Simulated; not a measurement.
# Be2HgSe4, a composed functional: a self-consistent calculation at fixed positions

Program: an electronic-structure code (development build), plane waves with its own PAW datasets. The cell is a known structure type with other elements put in, at an estimated volume, with no exact symmetry. It was generated, and needn't be a real material.

## Input

Lengths are in Å, energies in eV and positions fractional. Keys for the starting density, mixing and convergence are left out.

```yaml
crystal:
  lattice:
    - [-0.01689171, 5.52781564, -0.03662229]
    - [5.49904105, -0.01689171, 0.06239276]
    - [2.68275221, 2.78969511, -5.25150441]
  atoms:
    - { symbol: Be, position: [0.465236, 0.505557, 0.978877] }
    - { symbol: Hg, position: [0.028732, 0.082471, 0.959502] }
    - { symbol: Be, position: [0.746055, 0.25813, 0.499883] }
    - { symbol: Se, position: [0.409067, 0.420522, 0.752236] }
    - { symbol: Se, position: [0.556558, 0.144362, 0.279863] }
    - { symbol: Se, position: [0.891244, 0.852012, 0.691457] }
    - { symbol: Se, position: [0.138623, 0.628277, 0.262179] }
kpoints:
  mp_grid: { grid: [4, 4, 4], shift: [0.0, 0.5, 0.5] }
magnetization:
  spin_polarized: false
scf:
  occupations: { method: fermi_dirac }
  lower_state_search: "off"
hamiltonian:
  pseudopotentials: { kind: paw }
  xc:
    exchange: { pbe: { weight: 1.0, kappa: 1.297, mu: 0.2247 } }
    correlation: lyp
basis:
  ecutwfc: 420
```

## Result

- Free energy: -35912.1693 eV per cell, -5130.3099 eV per atom (its zero depends on the PAW datasets)
- Energy extrapolated to zero smearing: -35912.0699 eV per cell
- Valence electrons: 88
- k-points at the start of the run: 32
- Spin: not polarised

Electrons near each atom are the smooth valence density's integral over a sphere (radii in Å: Be 1.31, Hg 1.40, Se 1.40). The spheres may overlap, only waves up to 11 Å⁻¹ are summed, and the values aren't ionic charges.

| Atom | Electrons |
|---|---|
| Be 1 | 2.43 |
| Hg 2 | 18.71 |
| Be 3 | 1.69 |
| Se 4 | 15.47 |
| Se 5 | 14.95 |
| Se 6 | 14.87 |
| Se 7 | 14.95 |

Long-wave Fourier components of the smooth valence density, as its integral over the cell times exp(-iG·r), in electrons:

| h k l | d, Å | Re | Im |
|---|---|---|---|
| 0 0 1 | 5.263 | 7.86 | 3.73 |
| 1 0 1 | 4.920 | 6.66 | -1.45 |
| 0 1 0 | 4.919 | 8.13 | -5.76 |
| 1 0 0 | 4.868 | 10.0 | -6.48 |
| 0 1 1 | 4.829 | 6.33 | -9.17 |
| 1 -1 0 | 3.910 | 15.5 | -2.80 |
| 1 1 1 | 3.886 | 15.6 | -5.61 |
| 1 -1 1 | 3.177 | 7.57 | 51.7 |
| 1 1 0 | 3.136 | 13.8 | 34.6 |
| 1 1 2 | 3.117 | 12.3 | -41.6 |
| 1 -1 -1 | 3.101 | 16.1 | -38.4 |
| 0 1 -1 | 2.988 | 8.70 | -7.77 |
| 1 0 2 | 2.980 | 21.3 | 1.10 |
| 1 0 -1 | 2.945 | 13.8 | -9.99 |

This state isn't known to be the ground state.
